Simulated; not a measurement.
# ErGe3Fe3, PBE: a self-consistent calculation at fixed positions

Program: an electronic-structure code (development build), plane waves with its own PAW datasets. The system is an isolated atom, molecule or cluster in a periodic box.

## Input

Lengths are in Å, energies in eV and positions fractional. Keys for the starting density, mixing and convergence are left out.

```yaml
crystal:
  lattice:
    - [14.96423, 0.0, 0.0]
    - [0.0, 13.656371, 0.0]
    - [0.0, 0.0, 14.436068]
  atoms:
    - { symbol: Er, position: [0.560697502, 0.39338389, 0.427544153], spin: 3 }
    - { symbol: Ge, position: [0.640997483, 0.588481537, 0.416823936] }
    - { symbol: Fe, position: [0.545174404, 0.602441214, 0.531644001], spin: 4 }
    - { symbol: Ge, position: [0.541959827, 0.471793552, 0.62786291] }
    - { symbol: Fe, position: [0.399934006, 0.466285632, 0.560557109], spin: 4 }
    - { symbol: Ge, position: [0.398071088, 0.60661611, 0.464462451] }
    - { symbol: Fe, position: [0.359002517, 0.467543804, 0.37213709], spin: 4 }
kpoints:
  mp_grid: { grid: [1, 1, 1], shift: [0.0, 0.0, 0.0] }
magnetization:
  spin_polarized: true
scf:
  occupations: { method: fermi_dirac }
hamiltonian:
  pseudopotentials: { kind: paw }
  xc: pbe
basis:
  ecutwfc: 420
```

## Result

- Free energy: -38403.0870 eV per cell, -5486.1553 eV per atom (its zero depends on the PAW datasets)
- Energy extrapolated to zero smearing: -38402.9152 eV per cell
- Valence electrons: 112
- k-points at the start of the run: 1
- Spin: collinear
- Total spin moment of the cell: about 10.0 μB

Electrons near each atom are the smooth valence density's integral over a sphere (radii in Å: Er 1.40, Ge 1.40, Fe 1.40). The spheres may overlap, only waves up to 11 Å⁻¹ are summed, and the values aren't ionic charges. The spin moments are the program's own, from other spheres that don't overlap.

| Atom | Electrons | Spin moment, μB |
|---|---|---|
| Er 1 | 19.87 | 2.26 |
| Ge 2 | 12.81 | -0.08 |
| Fe 3 | 15.65 | 2.16 |
| Ge 4 | 12.93 | -0.09 |
| Fe 5 | 15.30 | 2.59 |
| Ge 6 | 12.92 | -0.09 |
| Fe 7 | 15.03 | 2.94 |

Long-wave Fourier components of the smooth valence density, as its integral over the cell times exp(-iG·r), in electrons:

| h k l | d, Å | Re | Im |
|---|---|---|---|
| 1 0 0 | 14.964 | -90.7 | -3.04 |
| 0 0 1 | 14.436 | -95.0 | -11.6 |
| 0 1 0 | 13.656 | -95.9 | 3.33 |
| 1 0 1 | 10.389 | 75.6 | 7.11 |
| 1 0 -1 | 10.389 | 79.2 | -3.24 |
| 1 1 0 | 10.087 | 75.3 | 3.58 |
| 1 -1 0 | 10.087 | 79.4 | 6.24 |
| 0 1 1 | 9.921 | 79.4 | 3.34 |
| 0 1 -1 | 9.921 | 81.9 | -13.6 |
| 1 1 1 | 8.269 | -59.8 | -2.74 |
| 1 1 -1 | 8.269 | -68.7 | 1.78 |
| 1 -1 1 | 8.269 | -66.0 | -9.98 |
| 1 -1 -1 | 8.269 | -67.4 | -3.13 |
| 2 0 0 | 7.482 | 41.3 | 0.28 |

A later search on this cell and these settings reached a state 1.5 meV per atom lower, so the state above isn't the ground state.
